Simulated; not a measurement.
# MoO3Sr, PBE +U: a self-consistent calculation at fixed positions

Program: an electronic-structure code (development build), plane waves with its own PAW datasets. The cell is a known structure type with other elements put in, at an estimated volume. It was generated, and needn't be a real material.

## Input

Lengths are in Å, energies in eV and positions fractional. Keys for the starting density, mixing and convergence are left out.

```yaml
crystal:
  lattice:
    - [4.00292172, 0.0, 0.0]
    - [0.0, 4.00292172, 0.0]
    - [0.0, 0.0, 4.00292172]
  atoms:
    - { symbol: Mo, position: [0.0, 0.0, 0.0], spin: 2.0 }
    - { symbol: O, position: [0.5, 0.0, 0.0] }
    - { symbol: O, position: [0.0, 0.5, 0.0] }
    - { symbol: O, position: [0.0, 0.0, 0.5] }
    - { symbol: Sr, position: [0.5, 0.5, 0.5] }
kpoints:
  mp_grid: { grid: [5, 5, 5], shift: [0.0, 0.0, 0.0] }
magnetization:
  spin_polarized: true
scf:
  occupations: { method: fermi_dirac }
hamiltonian:
  pseudopotentials: { kind: paw }
  xc: pbe
  hubbard:
    projectors: all-electron-ortho-atomic
    sites: [{ species: Mo, l: d, u_eff: 2.76 }]
basis:
  ecutwfc: 420
```

## Result

- Free energy: -10203.9413 eV per cell, -2040.7883 eV per atom (its zero depends on the PAW datasets)
- Energy extrapolated to zero smearing: -10203.8985 eV per cell
- Valence electrons: 42
- k-points at the start of the run: 10
- Spin: collinear
- Total spin moment of the cell: about 2.0 μB

Electrons near each atom are the smooth valence density's integral over a sphere (radii in Å: Mo 1.40, O 0.95, Sr 1.40). The spheres may overlap, only waves up to 11 Å⁻¹ are summed, and the values aren't ionic charges. The spin moments are the program's own, from other spheres that don't overlap.

| Atom | Electrons | Spin moment, μB |
|---|---|---|
| Mo 1 | 13.27 | 1.08 |
| O 2 | 5.76 | 0.03 |
| O 3 | 5.76 | 0.03 |
| O 4 | 5.76 | 0.03 |
| Sr 5 | 8.02 | 0.01 |

Eigenvalues of the Hubbard occupation matrices (spin up; spin down):

- Mo 1 4d: 0.35 0.35 0.80 0.80 0.80; 0.21 0.21 0.21 0.33 0.33

Long-wave Fourier components of the smooth valence density, as its integral over the cell times exp(-iG·r), in electrons:

| h k l | d, Å | Re | Im |
|---|---|---|---|
| 0 0 1 | 4.003 | 8.64 | 0.00 |
| 0 1 0 | 4.003 | 8.64 | 0.00 |
| 1 0 0 | 4.003 | 8.64 | 0.00 |
| 0 1 1 | 2.830 | 7.09 | 0.00 |
| 0 1 -1 | 2.830 | 7.09 | 0.00 |
| 1 0 1 | 2.830 | 7.09 | 0.00 |
| 1 0 -1 | 2.830 | 7.09 | 0.00 |
| 1 1 0 | 2.830 | 7.09 | 0.00 |
| 1 -1 0 | 2.830 | 7.09 | 0.00 |
| 1 1 1 | 2.311 | -8.49 | 0.00 |
| 1 1 -1 | 2.311 | -8.49 | 0.00 |
| 1 -1 1 | 2.311 | -8.49 | 0.00 |
| 1 -1 -1 | 2.311 | -8.49 | 0.00 |
| 0 0 2 | 2.002 | 15.8 | 0.00 |

This state isn't known to be the ground state.
